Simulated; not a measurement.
# N3Ca3B, PBE: a self-consistent calculation at fixed positions

Program: an electronic-structure code (development build), plane waves with its own PAW datasets. The cell is strained, with displaced atoms. It was generated, and needn't be a real material.

## Input

Lengths are in Å, energies in eV and positions fractional. Keys for the starting density, mixing and convergence are left out.

```yaml
crystal:
  lattice:
    - [3.585274, -0.128304, -0.08085]
    - [-0.128304, 3.384942, -0.071454]
    - [-0.187094, -0.165352, 8.022431]
  atoms:
    - { symbol: "N", position: [0.93734, 0.019993, 0.327323] }
    - { symbol: "N", position: [0.006159, 0.004814, 0.669731] }
    - { symbol: Ca, position: [0.493082, 0.472551, 0.265903] }
    - { symbol: Ca, position: [0.501695, 0.482245, 0.722939] }
    - { symbol: "N", position: [0.450303, 0.514277, 0.997955] }
    - { symbol: Ca, position: [0.013222, 0.04352, 0.997187] }
    - { symbol: B, position: [0.974234, 0.996929, 0.503327] }
kpoints:
  mp_grid: { grid: [5, 5, 3], shift: [0.0, 0.5, 0.5] }
magnetization:
  spin_polarized: false
scf:
  occupations: { method: fermi_dirac, width: 0.0378 }
  lower_state_search: "off"
hamiltonian:
  pseudopotentials: { kind: paw }
  xc: pbe
basis:
  ecutwfc: 420
```

## Result

- Free energy: -6765.1493 eV per cell, -966.4499 eV per atom (its zero depends on the PAW datasets)
- Energy extrapolated to zero smearing: -6765.1493 eV per cell
- Valence electrons: 48
- k-points at the start of the run: 38
- Spin: not polarised

Electrons near each atom are the smooth valence density's integral over a sphere (radii in Å: N 1.02, Ca 1.40, B 1.15). The spheres may overlap, only waves up to 11 Å⁻¹ are summed, and the values aren't ionic charges.

| Atom | Electrons |
|---|---|
| N 1 | 5.03 |
| N 2 | 5.14 |
| Ca 3 | 8.82 |
| Ca 4 | 8.75 |
| N 5 | 4.87 |
| Ca 6 | 8.77 |
| B 7 | 4.20 |

Long-wave Fourier components of the smooth valence density, as the integral over the cell of the density times exp(-iG·r), in electrons:

| h k l | d, Å | Re | Im |
|---|---|---|---|
| 0 0 1 | 8.010 | 4.36 | 0.13 |
| 0 0 2 | 4.005 | -4.88 | -0.71 |
| 1 0 0 | 3.575 | -1.11 | -0.37 |
| 0 1 0 | 3.376 | -1.10 | -3.66 |
| 1 0 -1 | 3.325 | -2.08 | -2.96 |
| 1 0 1 | 3.207 | 0.23 | -2.11 |
| 0 1 -1 | 3.161 | -0.71 | -0.87 |
| 0 1 1 | 3.063 | -1.91 | -0.66 |
| 1 0 -2 | 2.733 | 10.9 | -2.19 |
| 0 0 3 | 2.670 | 17.9 | 1.09 |
| 0 1 -2 | 2.639 | 8.73 | -0.06 |
| 1 0 2 | 2.605 | 8.45 | -1.17 |
| 1 -1 0 | 2.552 | 23.9 | 2.51 |
| 0 1 2 | 2.527 | 8.94 | 1.14 |

This state isn't known to be the ground state.
